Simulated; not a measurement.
# NiF2N2, HSE06: a self-consistent calculation at fixed positions

Program: an electronic-structure code (development build), plane waves with its own PAW datasets. The cell is a known structure type with other elements put in, then strained and with its atoms displaced. It was generated, and needn't be a real material.

## Input

Lengths are in Å, energies in eV and positions fractional. Keys for the starting density, mixing and convergence are left out.

```yaml
crystal:
  lattice:
    - [0.00155, 2.938325, -0.00182]
    - [2.937525, 0.00155, 0.000112]
    - [1.469347, 1.473044, -5.026318]
  atoms:
    - { symbol: Ni, position: [0.009601, 0.976638, 0.006413], spin: 2.0 }
    - { symbol: F, position: [0.275131, 0.336824, 0.303588] }
    - { symbol: F, position: [0.670315, 0.67577, 0.693877] }
    - { symbol: "N", position: [0.130736, 0.160178, 0.71043] }
    - { symbol: "N", position: [0.894597, 0.879222, 0.307837] }
kpoints:
  mp_grid: { grid: [6, 6, 4], shift: [0, 0, 0] }
magnetization:
  spin_polarized: true
scf:
  occupations: { method: fermi_dirac }
hamiltonian:
  pseudopotentials: { kind: paw }
  xc: hse06
basis:
  ecutwfc: 420
```

## Result

- Free energy: -8204.2898 eV per cell, -1640.8580 eV per atom (its zero depends on the PAW datasets)
- Energy extrapolated to zero smearing: -8204.2718 eV per cell
- Valence electrons: 42
- k-points at the start of the run: 76
- Spin: collinear
- Total spin moment of the cell: about 3.0 μB

Electrons near each atom are the smooth valence density's integral over a sphere (radii in Å: Ni 1.38, F 0.96, N 1.02). The spheres may overlap, only waves up to 11 Å⁻¹ are summed, and the values aren't ionic charges. The spin moments are the program's own, from other spheres that don't overlap.

| Atom | Electrons | Spin moment, μB |
|---|---|---|
| Ni 1 | 19.75 | -0.26 |
| F 2 | 6.67 | 0.30 |
| F 3 | 6.65 | 0.36 |
| N 4 | 4.89 | 0.76 |
| N 5 | 4.86 | 0.83 |

Long-wave Fourier components of the smooth valence density, as its integral over the cell times exp(-iG·r), in electrons:

| h k l | d, Å | Re | Im |
|---|---|---|---|
| 0 0 1 | 5.026 | 9.14 | -0.49 |
| 1 0 1 | 2.821 | 7.63 | -3.09 |
| 0 1 0 | 2.820 | 11.7 | 1.62 |
| 0 1 1 | 2.820 | 9.45 | 0.99 |
| 1 0 0 | 2.819 | 14.1 | -1.70 |
| 0 0 2 | 2.513 | 0.43 | -0.63 |
| 1 0 2 | 2.210 | 14.1 | 0.61 |
| 0 1 -1 | 2.209 | 15.6 | 1.94 |
| 0 1 2 | 2.209 | 15.2 | 1.52 |
| 1 0 -1 | 2.208 | 16.0 | 1.25 |
| 1 1 1 | 2.079 | 22.4 | 0.52 |
| 1 -1 0 | 2.076 | 22.7 | -0.31 |
| 1 1 2 | 1.921 | 8.68 | 0.61 |
| 1 1 0 | 1.920 | 4.84 | 0.29 |

This state isn't known to be the ground state.
